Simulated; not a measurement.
# Cs2AgAuCl6, PBE: a self-consistent calculation at fixed positions

Program: an electronic-structure code (development build), plane waves with its own PAW datasets. The cell is strained, with displaced atoms. It was generated, and needn't be a real material.

## Input

Lengths are in Å, energies in eV and positions fractional. Keys for the starting density, mixing and convergence are left out.

```yaml
crystal:
  lattice:
    - [-0.061112, 5.197435, 5.235265]
    - [5.197403, -0.067223, 5.241377]
    - [5.165572, 5.171716, -0.035393]
  atoms:
    - { symbol: Cs, position: [0.241822, 0.258395, 0.245361] }
    - { symbol: Cs, position: [0.77139, 0.73574, 0.756783] }
    - { symbol: Ag, position: [0.498886, 0.513228, 0.482612] }
    - { symbol: Au, position: [0.017907, 0.990698, 0.999314] }
    - { symbol: Cl, position: [0.751137, 0.245772, 0.23927] }
    - { symbol: Cl, position: [0.243311, 0.747588, 0.225346] }
    - { symbol: Cl, position: [0.217727, 0.747295, 0.787467] }
    - { symbol: Cl, position: [0.727143, 0.283102, 0.745912] }
    - { symbol: Cl, position: [0.239942, 0.233874, 0.740352] }
    - { symbol: Cl, position: [0.768856, 0.75997, 0.211655] }
kpoints:
  mp_grid: { grid: [3, 3, 3], shift: [0.5, 0.0, 0.5] }
magnetization:
  spin_polarized: false
scf:
  occupations: { method: fermi_dirac }
  lower_state_search: "off"
hamiltonian:
  pseudopotentials: { kind: paw }
  xc: pbe
basis:
  ecutwfc: 420
```

## Result

- Free energy: -38568.4886 eV per cell, -3856.8489 eV per atom (its zero depends on the PAW datasets)
- Energy extrapolated to zero smearing: -38568.4399 eV per cell
- Valence electrons: 98
- k-points at the start of the run: 14
- Spin: not polarised

Electrons near each atom are the smooth valence density's integral over a sphere (radii in Å: Cs 1.40, Ag 1.40, Au 1.40, Cl 1.28). The spheres may overlap, only waves up to 11 Å⁻¹ are summed, and the values aren't ionic charges.

| Atom | Electrons |
|---|---|
| Cs 1 | 6.69 |
| Cs 2 | 6.69 |
| Ag 3 | 17.82 |
| Au 4 | 17.78 |
| Cl 5 | 6.17 |
| Cl 6 | 6.25 |
| Cl 7 | 6.22 |
| Cl 8 | 6.16 |
| Cl 9 | 6.19 |
| Cl 10 | 6.18 |

Long-wave Fourier components of the smooth valence density, as the integral over the cell of the density times exp(-iG·r), in electrons:

| h k l | d, Å | Re | Im |
|---|---|---|---|
| 0 1 0 | 6.078 | -1.56 | 2.43 |
| 1 0 0 | 6.069 | 2.49 | -1.91 |
| 0 0 1 | 6.028 | 3.84 | -1.66 |
| 1 1 1 | 5.974 | 1.94 | -1.03 |
| 1 1 0 | 5.256 | 31.3 | -0.43 |
| 1 0 1 | 5.217 | 31.3 | 0.23 |
| 0 1 1 | 5.211 | 31.1 | 3.80 |
| 1 -1 0 | 3.720 | 27.3 | -4.32 |
| 0 1 -1 | 3.718 | 27.2 | 1.98 |
| 1 0 -1 | 3.711 | 27.8 | -3.32 |
| 1 2 1 | 3.690 | 27.2 | -2.73 |
| 2 1 1 | 3.688 | 27.1 | -3.65 |
| 1 1 2 | 3.655 | 26.9 | 2.53 |
| 1 2 0 | 3.172 | -4.34 | 2.14 |

This state isn't known to be the ground state.
